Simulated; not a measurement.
# Cu2C2O6, a composed functional: a self-consistent calculation at fixed positions

Program: an electronic-structure code (development build), plane waves with its own PAW datasets. The cell is strained, with displaced atoms. It was generated, and needn't be a real material.

## Input

Lengths are in Å, energies in eV and positions fractional. Keys for the starting density, mixing and convergence are left out.

```yaml
crystal:
  lattice:
    - [4.932891, 0.068564, 0.004405]
    - [-2.407067, 4.087058, -0.024421]
    - [-0.034846, -2.77516, 5.465598]
  atoms:
    - { symbol: Cu, position: [0.999707, 0.00919, 0.001505] }
    - { symbol: Cu, position: [0.505573, 0.009168, 0.503373] }
    - { symbol: C, position: [0.258058, 0.499709, 0.752486] }
    - { symbol: C, position: [0.753107, 0.500089, 0.250004] }
    - { symbol: O, position: [0.511863, 0.497085, 0.750738] }
    - { symbol: O, position: [0.244328, 0.761019, 0.74655] }
    - { symbol: O, position: [0.988671, 0.239239, 0.752554] }
    - { symbol: O, position: [0.487983, 0.506868, 0.246723] }
    - { symbol: O, position: [0.749248, 0.223273, 0.246762] }
    - { symbol: O, position: [0.029157, 0.770951, 0.250677] }
kpoints:
  mp_grid: { grid: [4, 5, 4], shift: [0.5, 0.0, 0.0] }
magnetization:
  spin_polarized: false
scf:
  occupations: { method: fermi_dirac }
  lower_state_search: "off"
hamiltonian:
  pseudopotentials: { kind: paw }
  xc:
    exchange: { pbe: { weight: 1.0, kappa: 1.247, mu: 0.271 } }
    correlation: lda
basis:
  ecutwfc: 420
```

## Result

- Free energy: -17367.1640 eV per cell, -1736.7164 eV per atom (its zero depends on the PAW datasets)
- Energy extrapolated to zero smearing: -17367.0543 eV per cell
- Valence electrons: 82
- k-points at the start of the run: 40
- Spin: not polarised

Electrons near each atom are the smooth valence density's integral over a sphere (radii in Å: Cu 1.40, C 1.06, O 0.95). The spheres may overlap, only waves up to 11 Å⁻¹ are summed, and the values aren't ionic charges.

| Atom | Electrons |
|---|---|
| Cu 1 | 18.02 |
| Cu 2 | 18.03 |
| C 3 | 6.03 |
| C 4 | 5.59 |
| O 5 | 5.99 |
| O 6 | 5.92 |
| O 7 | 5.94 |
| O 8 | 5.88 |
| O 9 | 5.92 |
| O 10 | 5.87 |

Long-wave Fourier components of the smooth valence density, as its integral over the cell times exp(-iG·r), in electrons:

| h k l | d, Å | Re | Im |
|---|---|---|---|
| 0 0 1 | 5.450 | 0.25 | 0.20 |
| 1 0 0 | 4.141 | 0.02 | 0.00 |
| 1 -1 0 | 4.043 | -0.18 | 1.03 |
| 0 1 -1 | 4.005 | -0.52 | 0.33 |
| 1 0 -1 | 3.801 | 18.5 | 0.04 |
| 1 -1 1 | 3.732 | 19.0 | 1.36 |
| 0 1 0 | 3.664 | 18.6 | -1.64 |
| 1 0 1 | 2.952 | 39.6 | -0.66 |
| 0 1 -2 | 2.917 | 39.1 | -0.95 |
| 1 -1 -1 | 2.912 | 39.1 | 1.43 |
| 0 0 2 | 2.725 | -1.06 | -1.11 |
| 1 0 -2 | 2.604 | -0.03 | 0.35 |
| 1 -1 2 | 2.584 | 0.01 | 0.68 |
| 0 1 1 | 2.549 | 0.15 | -0.76 |

This state isn't known to be the ground state.
